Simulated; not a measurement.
# Br4Sc2H8C2, PBEsol: a self-consistent calculation at fixed positions

Program: an electronic-structure code (development build), plane waves with its own PAW datasets. The cell is a known structure type with other elements put in, then strained and with its atoms displaced. It was generated, and needn't be a real material.

## Input

Lengths are in Å, energies in eV and positions fractional. Keys for the starting density, mixing and convergence are left out.

```yaml
crystal:
  lattice:
    - [6.324176, 0.023468, 0.055837]
    - [-3.028149, 6.029593, -0.073068]
    - [-0.858068, -2.849279, 8.004297]
  atoms:
    - { symbol: Br, position: [0.971041, 0.848897, 0.162488] }
    - { symbol: Br, position: [0.035333, 0.159057, 0.837466] }
    - { symbol: Br, position: [0.467226, 0.684989, 0.340653] }
    - { symbol: Br, position: [0.526552, 0.322101, 0.660091] }
    - { symbol: Sc, position: [0.781981, 0.628032, 0.313439] }
    - { symbol: Sc, position: [0.222817, 0.364197, 0.696423] }
    - { symbol: H, position: [0.937564, 0.72003, 0.466891] }
    - { symbol: H, position: [0.058995, 0.277486, 0.536255] }
    - { symbol: C, position: [0.677214, 0.314341, 0.194872] }
    - { symbol: C, position: [0.323537, 0.706185, 0.812523] }
    - { symbol: H, position: [0.550839, 0.249844, 0.070662] }
    - { symbol: H, position: [0.448274, 0.753035, 0.929429] }
    - { symbol: H, position: [0.583706, 0.198498, 0.270425] }
    - { symbol: H, position: [0.441725, 0.815773, 0.739592] }
    - { symbol: H, position: [0.841401, 0.28568, 0.166265] }
    - { symbol: H, position: [0.161204, 0.712095, 0.834765] }
kpoints:
  mp_grid: { grid: [4, 3, 3], shift: [0.5, 0.5, 0.0] }
magnetization:
  spin_polarized: false
scf:
  occupations: { method: gaussian, width: 0.1369 }
  lower_state_search: "off"
hamiltonian:
  pseudopotentials: { kind: paw }
  xc: pbesol
basis:
  ecutwfc: 420
```

## Result

- Free energy: -15783.2006 eV per cell, -986.4500 eV per atom (its zero depends on the PAW datasets)
- Energy extrapolated to zero smearing: -15783.1422 eV per cell
- Valence electrons: 66
- k-points at the start of the run: 18
- Spin: not polarised

Electrons near each atom are the smooth valence density's integral over a sphere (radii in Å: Br 1.40, Sc 1.40, H 0.66, C 1.06). The spheres may overlap, only waves up to 11 Å⁻¹ are summed, and the values aren't ionic charges.

| Atom | Electrons |
|---|---|
| Br 1 | 6.18 |
| Br 2 | 6.31 |
| Br 3 | 6.20 |
| Br 4 | 6.32 |
| Sc 5 | 10.94 |
| Sc 6 | 11.00 |
| H 7 | 0.81 |
| H 8 | 0.76 |
| C 9 | 4.37 |
| C 10 | 4.34 |
| H 11 | 0.81 |
| H 12 | 0.85 |
| H 13 | 0.78 |
| H 14 | 0.77 |
| H 15 | 0.74 |
| H 16 | 0.86 |

Long-wave Fourier components of the smooth valence density, as its integral over the cell times exp(-iG·r), in electrons:

| h k l | d, Å | Re | Im |
|---|---|---|---|
| 0 0 1 | 7.989 | -4.12 | 0.17 |
| 0 1 0 | 5.677 | -13.0 | -0.24 |
| 0 1 -1 | 5.624 | -9.94 | -0.43 |
| 1 -1 0 | 5.522 | 13.5 | -0.50 |
| 1 0 0 | 5.491 | -0.25 | -0.36 |
| 1 0 -1 | 5.149 | -18.1 | -0.33 |
| 1 -1 1 | 4.740 | -20.8 | 1.18 |
| 1 -1 -1 | 4.368 | 11.6 | -0.22 |
| 1 0 1 | 4.084 | 26.6 | -0.85 |
| 0 1 1 | 4.023 | 22.8 | 0.13 |
| 0 0 2 | 3.995 | -23.3 | 0.96 |
| 0 1 -2 | 3.967 | 22.9 | 1.31 |
| 1 0 -2 | 3.686 | 3.63 | 0.45 |
| 1 1 -1 | 3.429 | 11.5 | 0.71 |

This state isn't known to be the ground state.
